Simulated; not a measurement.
# Ga3Mg2Lu3, PBEsol: a self-consistent calculation at fixed positions

Program: an electronic-structure code (development build), plane waves with its own PAW datasets. The cell is a crystal's, with a point defect. It was generated, and needn't be a real material.

## Input

Lengths are in Å, energies in eV and positions fractional. Keys for the starting density, mixing and convergence are left out.

```yaml
crystal:
  lattice:
    - [3.766393, 6.385366, -0.022658]
    - [-3.699365, 6.346667, 0.066237]
    - [-0.053857, 0.015244, 4.538006]
  atoms:
    - { symbol: Ga, position: [0.660421, 0.670813, 0.498864] }
    - { symbol: Ga, position: [0.330935, 0.343995, 0.511174] }
    - { symbol: Mg, position: [0.232441, 0.98991, 0.527269] }
    - { symbol: Mg, position: [0.993328, 0.765192, 0.488758] }
    - { symbol: Ga, position: [0.988824, 0.002635, 0.008121] }
    - { symbol: Lu, position: [0.427829, 0.577054, 0.975143] }
    - { symbol: Lu, position: [0.574913, 0.998991, 0.011777] }
    - { symbol: Lu, position: [0.003199, 0.436442, 0.020607] }
kpoints:
  mp_grid: { grid: [3, 3, 4], shift: [0.5, 0.0, 0.0] }
magnetization:
  spin_polarized: false
scf:
  occupations: { method: fermi_dirac }
  lower_state_search: "off"
hamiltonian:
  pseudopotentials: { kind: paw }
  xc: pbesol
basis:
  ecutwfc: 420
```

## Result

- Free energy: -58889.4685 eV per cell, -7361.1836 eV per atom (its zero depends on the PAW datasets)
- Energy extrapolated to zero smearing: -58889.3631 eV per cell
- Valence electrons: 134
- k-points at the start of the run: 19
- Spin: not polarised

Electrons near each atom are the smooth valence density's integral over a sphere (radii in Å: Ga 1.40, Mg 1.40, Lu 1.40). The spheres may overlap, only waves up to 11 Å⁻¹ are summed, and the values aren't ionic charges.

| Atom | Electrons |
|---|---|
| Ga 1 | 11.97 |
| Ga 2 | 11.94 |
| Mg 3 | 8.89 |
| Mg 4 | 8.94 |
| Ga 5 | 11.92 |
| Lu 6 | 22.72 |
| Lu 7 | 22.71 |
| Lu 8 | 22.72 |

Long-wave Fourier components of the smooth valence density, as its integral over the cell times exp(-iG·r), in electrons:

| h k l | d, Å | Re | Im |
|---|---|---|---|
| 1 0 0 | 6.469 | -8.10 | -8.18 |
| 0 1 0 | 6.409 | -8.74 | 11.8 |
| 1 1 0 | 6.366 | -15.8 | 2.05 |
| 0 0 1 | 4.537 | 33.9 | 0.00 |
| 0 1 1 | 3.746 | -4.07 | -8.64 |
| 1 0 -1 | 3.745 | -7.11 | 13.3 |
| 1 -1 0 | 3.732 | 8.62 | 18.9 |
| 1 1 1 | 3.707 | 3.08 | 7.05 |
| 2 1 0 | 3.706 | -0.91 | -22.8 |
| 1 0 1 | 3.685 | 0.82 | 3.01 |
| 1 1 -1 | 3.683 | 1.06 | -4.79 |
| 1 2 0 | 3.672 | 4.41 | 23.6 |
| 0 1 -1 | 3.662 | -1.63 | -5.80 |
| 2 0 0 | 3.234 | 39.6 | -1.20 |

This state isn't known to be the ground state.
